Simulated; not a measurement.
# O2N3SiAsH3, a composed functional: a self-consistent calculation at fixed positions

Program: an electronic-structure code (development build), plane waves with its own PAW datasets. The system is an isolated atom, molecule or cluster in a periodic box.

## Input

Lengths are in Å, energies in eV and positions fractional. Keys for the starting density, mixing and convergence are left out.

```yaml
crystal:
  lattice:
    - [12.265578, 0.0, 0.0]
    - [0.0, 13.123349, 0.0]
    - [0.0, 0.0, 14.643068]
  atoms:
    - { symbol: O, position: [0.495690485, 0.636550926, 0.56162947], spin: 0.0 }
    - { symbol: "N", position: [0.520586332, 0.543590056, 0.521131721], spin: 0.0 }
    - { symbol: Si, position: [0.586117616, 0.543109296, 0.423391768], spin: 0.0 }
    - { symbol: "N", position: [0.621114038, 0.422994726, 0.372280346], spin: 0.0 }
    - { symbol: O, position: [0.564219252, 0.645135682, 0.631634945], spin: 0.0 }
    - { symbol: As, position: [0.525072306, 0.354864318, 0.317792238], spin: 0.0 }
    - { symbol: "N", position: [0.378885962, 0.411885162, 0.316959439], spin: 1.0 }
    - { symbol: H, position: [0.6177225, 0.636070663, 0.386554204], spin: 0.0 }
    - { symbol: H, position: [0.533343711, 0.612615637, 0.683040561], spin: 0.0 }
    - { symbol: H, position: [0.383732763, 0.48310726, 0.333324666], spin: 0.0 }
kpoints:
  mp_grid: { grid: [1, 1, 1], shift: [0.0, 0.0, 0.0] }
magnetization:
  spin_polarized: true
scf:
  occupations: { method: gaussian, width: 0.022 }
hamiltonian:
  pseudopotentials: { kind: paw }
  xc: { exchange: r2scan, correlation: pbesol }
basis:
  ecutwfc: 500
```

## Result

- Free energy: -7846.3939 eV per cell, -784.6394 eV per atom (its zero depends on the PAW datasets)
- Energy extrapolated to zero smearing: -7846.3939 eV per cell
- Valence electrons: 49
- k-points at the start of the run: 1
- Spin: collinear
- Total spin moment of the cell: about 1.0 μB

Electrons near each atom are the smooth valence density's integral over a sphere (radii in Å: O 0.95, N 1.02, Si 1.40, As 1.40, H 0.66). The spheres may overlap, only waves up to 11 Å⁻¹ are summed, and the values aren't ionic charges. The spin moments are the program's own, from other spheres that don't overlap.

| Atom | Electrons | Spin moment, μB |
|---|---|---|
| O 1 | 6.02 | 0.06 |
| N 2 | 5.24 | 0.08 |
| Si 3 | 4.60 | 0.00 |
| N 4 | 5.06 | 0.08 |
| O 5 | 6.08 | 0.00 |
| As 6 | 14.65 | -0.02 |
| N 7 | 4.90 | 0.17 |
| H 8 | 0.77 | 0.01 |
| H 9 | 1.12 | 0.00 |
| H 10 | 1.07 | 0.00 |

Long-wave Fourier components of the smooth valence density, as its integral over the cell times exp(-iG·r), in electrons:

| h k l | d, Å | Re | Im |
|---|---|---|---|
| 0 0 1 | 14.643 | -30.9 | -16.4 |
| 0 1 0 | 13.123 | -35.5 | -3.84 |
| 1 0 0 | 12.266 | -43.0 | 7.08 |
| 0 1 1 | 9.773 | 3.77 | 9.47 |
| 0 1 -1 | 9.773 | 42.4 | -15.0 |
| 1 0 1 | 9.403 | 27.4 | 7.52 |
| 1 0 -1 | 9.403 | 27.2 | -18.9 |
| 1 1 0 | 8.961 | 29.2 | -2.09 |
| 1 -1 0 | 8.961 | 32.2 | -7.77 |
| 1 1 1 | 7.643 | -1.79 | -4.13 |
| 1 1 -1 | 7.643 | -36.5 | 18.7 |
| 1 -1 1 | 7.643 | -38.6 | -6.32 |
| 1 -1 -1 | 7.643 | -3.75 | 8.91 |
| 0 0 2 | 7.322 | -3.23 | 11.1 |

This state isn't known to be the ground state.
